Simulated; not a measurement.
# Zn2Ba3Cl2O5, a composed functional: a self-consistent calculation at fixed positions

Program: an electronic-structure code (development build), plane waves with its own PAW datasets. The cell is a known structure type with other elements put in, at an estimated volume. It was generated, and needn't be a real material.

## Input

Lengths are in Å, energies in eV and positions fractional. Keys for the starting density, mixing and convergence are left out.

```yaml
crystal:
  lattice:
    - [0.0, 4.211987, 0.0]
    - [4.211987, 0.0, 0.0]
    - [2.105993, 2.105993, -12.28137]
  atoms:
    - { symbol: Zn, position: [0.5828, 0.5828, 0.8344] }
    - { symbol: Zn, position: [0.4172, 0.4172, 0.1656] }
    - { symbol: Ba, position: [0.0, 0.0, 0.0] }
    - { symbol: Ba, position: [0.1643, 0.1643, 0.6714] }
    - { symbol: Ba, position: [0.8357, 0.8357, 0.3286] }
    - { symbol: Cl, position: [0.7095, 0.7095, 0.581] }
    - { symbol: Cl, position: [0.2905, 0.2905, 0.419] }
    - { symbol: O, position: [0.5, 0.5, 0.0] }
    - { symbol: O, position: [0.5907, 0.0907, 0.8186] }
    - { symbol: O, position: [0.0907, 0.5907, 0.8186] }
    - { symbol: O, position: [0.4093, 0.9093, 0.1814] }
    - { symbol: O, position: [0.9093, 0.4093, 0.1814] }
kpoints:
  mp_grid: { grid: [4, 4, 2], shift: [0.5, 0.5, 0.5] }
magnetization:
  spin_polarized: false
scf:
  occupations: { method: fermi_dirac }
  lower_state_search: "off"
hamiltonian:
  pseudopotentials: { kind: paw }
  xc:
    exchange: { pbe: { weight: 1.0, kappa: 1.156, mu: 0.176 } }
    correlation: pbesol
basis:
  ecutwfc: 420
```

## Result

- Free energy: -29367.0453 eV per cell, -2447.2538 eV per atom (its zero depends on the PAW datasets)
- Energy extrapolated to zero smearing: -29366.9093 eV per cell
- Valence electrons: 98
- k-points at the start of the run: 10
- Spin: not polarised

Electrons near each atom are the smooth valence density's integral over a sphere (radii in Å: Zn 1.40, Ba 1.40, Cl 1.28, O 0.95). The spheres may overlap, only waves up to 11 Å⁻¹ are summed, and the values aren't ionic charges.

| Atom | Electrons |
|---|---|
| Zn 1 | 11.42 |
| Zn 2 | 11.42 |
| Ba 3 | 7.33 |
| Ba 4 | 7.39 |
| Ba 5 | 7.39 |
| Cl 6 | 6.26 |
| Cl 7 | 6.26 |
| O 8 | 5.55 |
| O 9 | 5.53 |
| O 10 | 5.53 |
| O 11 | 5.53 |
| O 12 | 5.53 |

Long-wave Fourier components of the smooth valence density, as its integral over the cell times exp(-iG·r), in electrons:

| h k l | d, Å | Re | Im |
|---|---|---|---|
| 0 0 1 | 12.281 | 16.4 | 0.00 |
| 0 0 2 | 6.141 | -14.1 | 0.00 |
| 0 1 0 | 4.151 | -13.4 | 0.00 |
| 0 1 1 | 4.151 | -13.4 | 0.00 |
| 1 0 0 | 4.151 | -13.4 | 0.00 |
| 1 0 1 | 4.151 | -13.4 | 0.00 |
| 0 0 3 | 4.094 | -18.4 | 0.00 |
| 0 1 2 | 3.745 | -3.81 | 0.00 |
| 0 1 -1 | 3.745 | -3.81 | 0.00 |
| 1 0 2 | 3.745 | -3.81 | 0.00 |
| 1 0 -1 | 3.745 | -3.81 | 0.00 |
| 0 1 3 | 3.198 | 9.84 | 0.00 |
| 0 1 -2 | 3.198 | 9.84 | 0.00 |
| 1 0 3 | 3.198 | 9.84 | 0.00 |

This state isn't known to be the ground state.
